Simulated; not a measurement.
# Li4In2, PBE: a self-consistent calculation at fixed positions

Program: an electronic-structure code (development build), plane waves with its own PAW datasets. The cell is a known structure type with other elements put in, then strained and with its atoms displaced. It was generated, and needn't be a real material.

## Input

Lengths are in Å, energies in eV and positions fractional. Keys for the starting density, mixing and convergence are left out.

```yaml
crystal:
  lattice:
    - [0.000808, 4.011783, 0.009756]
    - [4.020345, 0.000808, -0.011484]
    - [2.030839, 1.989082, -7.100211]
  atoms:
    - { symbol: Li, position: [0.484999, 0.973159, 0.003948] }
    - { symbol: Li, position: [0.003077, 0.494802, 0.987444] }
    - { symbol: Li, position: [0.302105, 0.28548, 0.37463] }
    - { symbol: Li, position: [0.691649, 0.636645, 0.67146] }
    - { symbol: In, position: [0.162128, 0.1223, 0.745999] }
    - { symbol: In, position: [0.847239, 0.840907, 0.285571] }
kpoints:
  mp_grid: { grid: [5, 5, 3], shift: [0.0, 0.0, 0.0] }
magnetization:
  spin_polarized: false
scf:
  occupations: { method: fermi_dirac, width: 0.0779 }
  lower_state_search: "off"
hamiltonian:
  pseudopotentials: { kind: paw }
  xc: pbe
basis:
  ecutwfc: 420
```

## Result

- Free energy: -12015.1203 eV per cell, -2002.5200 eV per atom (its zero depends on the PAW datasets)
- Energy extrapolated to zero smearing: -12015.1032 eV per cell
- Valence electrons: 38
- k-points at the start of the run: 38
- Spin: not polarised

Electrons near each atom are the smooth valence density's integral over a sphere (radii in Å: Li 1.40, In 1.40). The spheres may overlap, only waves up to 11 Å⁻¹ are summed, and the values aren't ionic charges.

| Atom | Electrons |
|---|---|
| Li 1 | 2.79 |
| Li 2 | 2.79 |
| Li 3 | 2.66 |
| Li 4 | 2.69 |
| In 5 | 11.51 |
| In 6 | 11.43 |

Long-wave Fourier components of the smooth valence density, as its integral over the cell times exp(-iG·r), in electrons:

| h k l | d, Å | Re | Im |
|---|---|---|---|
| 0 0 1 | 7.099 | -0.69 | 0.91 |
| 0 1 1 | 3.874 | 10.7 | 0.08 |
| 1 0 0 | 3.865 | 8.60 | -0.58 |
| 0 1 0 | 3.862 | 9.63 | 1.16 |
| 1 0 1 | 3.856 | 11.5 | -1.52 |
| 0 0 2 | 3.550 | -13.5 | 3.85 |
| 0 1 2 | 3.073 | -8.60 | 0.73 |
| 1 0 -1 | 3.068 | -10.2 | -0.79 |
| 0 1 -1 | 3.055 | -9.26 | -0.92 |
| 1 0 2 | 3.053 | -7.38 | 1.73 |
| 1 1 1 | 2.840 | 14.0 | -0.35 |
| 1 -1 0 | 2.839 | 13.9 | -2.61 |
| 1 -1 -1 | 2.643 | -8.72 | 0.63 |
| 1 1 2 | 2.638 | -4.30 | -0.69 |

This state isn't known to be the ground state.
